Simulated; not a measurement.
# CoF3K, r2SCAN0: a self-consistent calculation at fixed positions

Program: an electronic-structure code (development build), plane waves with its own PAW datasets. The cell is a known structure type with other elements put in, at an estimated volume. It was generated, and needn't be a real material.

## Input

Lengths are in Å, energies in eV and positions fractional. Keys for the starting density, mixing and convergence are left out.

```yaml
crystal:
  lattice:
    - [4.138856, 0.0, 0.0]
    - [0.0, 4.138856, 0.0]
    - [0.0, 0.0, 4.138856]
  atoms:
    - { symbol: Co, position: [0.5, 0.5, 0.5], spin: 3.0 }
    - { symbol: F, position: [0.5, 0.5, 0.0] }
    - { symbol: F, position: [0.0, 0.5, 0.5] }
    - { symbol: F, position: [0.5, 0.0, 0.5] }
    - { symbol: K, position: [0.0, 0.0, 0.0] }
kpoints:
  mp_grid: { grid: [3, 3, 3], shift: [0, 0, 0] }
magnetization:
  spin_polarized: true
scf:
  occupations: { method: fermi_dirac }
hamiltonian:
  pseudopotentials: { kind: paw }
  xc: r2scan0
basis:
  ecutwfc: 500
```

## Result

The hybrid ran on the mesh above. Its free energy and density were then corrected to a 4×4×4 mesh, by adding the change that an r2SCAN run showed between the two meshes.

- Free energy: -9105.1615 eV per cell, -1821.0323 eV per atom (its zero depends on the PAW datasets)
- Valence electrons: 47
- Spin: collinear
- Total spin moment of the cell: about 3.0 μB

Electrons near each atom are the smooth valence density's integral over a sphere (radii in Å: Co 1.39, F 0.96, K 1.40). The spheres may overlap, only waves up to 11 Å⁻¹ are summed, and the values aren't ionic charges. The spin moments are the program's own, from other spheres that don't overlap.

| Atom | Electrons | Spin moment, μB |
|---|---|---|
| Co 1 | 16.18 | 2.71 |
| F 2 | 6.77 | 0.05 |
| F 3 | 6.77 | 0.05 |
| F 4 | 6.77 | 0.05 |
| K 5 | 7.82 | 0.00 |

Long-wave Fourier components of the smooth valence density, as its integral over the cell times exp(-iG·r), in electrons:

| h k l | d, Å | Re | Im |
|---|---|---|---|
| 0 0 1 | 4.139 | -13.9 | 0.00 |
| 0 1 0 | 4.139 | -13.9 | 0.00 |
| 1 0 0 | 4.139 | -13.9 | 0.00 |
| 0 1 1 | 2.927 | 11.7 | 0.00 |
| 0 1 -1 | 2.927 | 11.7 | 0.00 |
| 1 0 1 | 2.927 | 11.7 | 0.00 |
| 1 0 -1 | 2.927 | 11.7 | 0.00 |
| 1 1 0 | 2.927 | 11.7 | 0.00 |
| 1 -1 0 | 2.927 | 11.7 | 0.00 |
| 1 1 1 | 2.390 | 7.26 | 0.00 |
| 1 1 -1 | 2.390 | 7.26 | 0.00 |
| 1 -1 1 | 2.390 | 7.26 | 0.00 |
| 1 -1 -1 | 2.390 | 7.24 | 0.00 |
| 0 0 2 | 2.069 | 25.5 | 0.00 |

This state isn't known to be the ground state. A hybrid can settle in a wrong state on a partly filled d or f shell, so these values are doubtful.
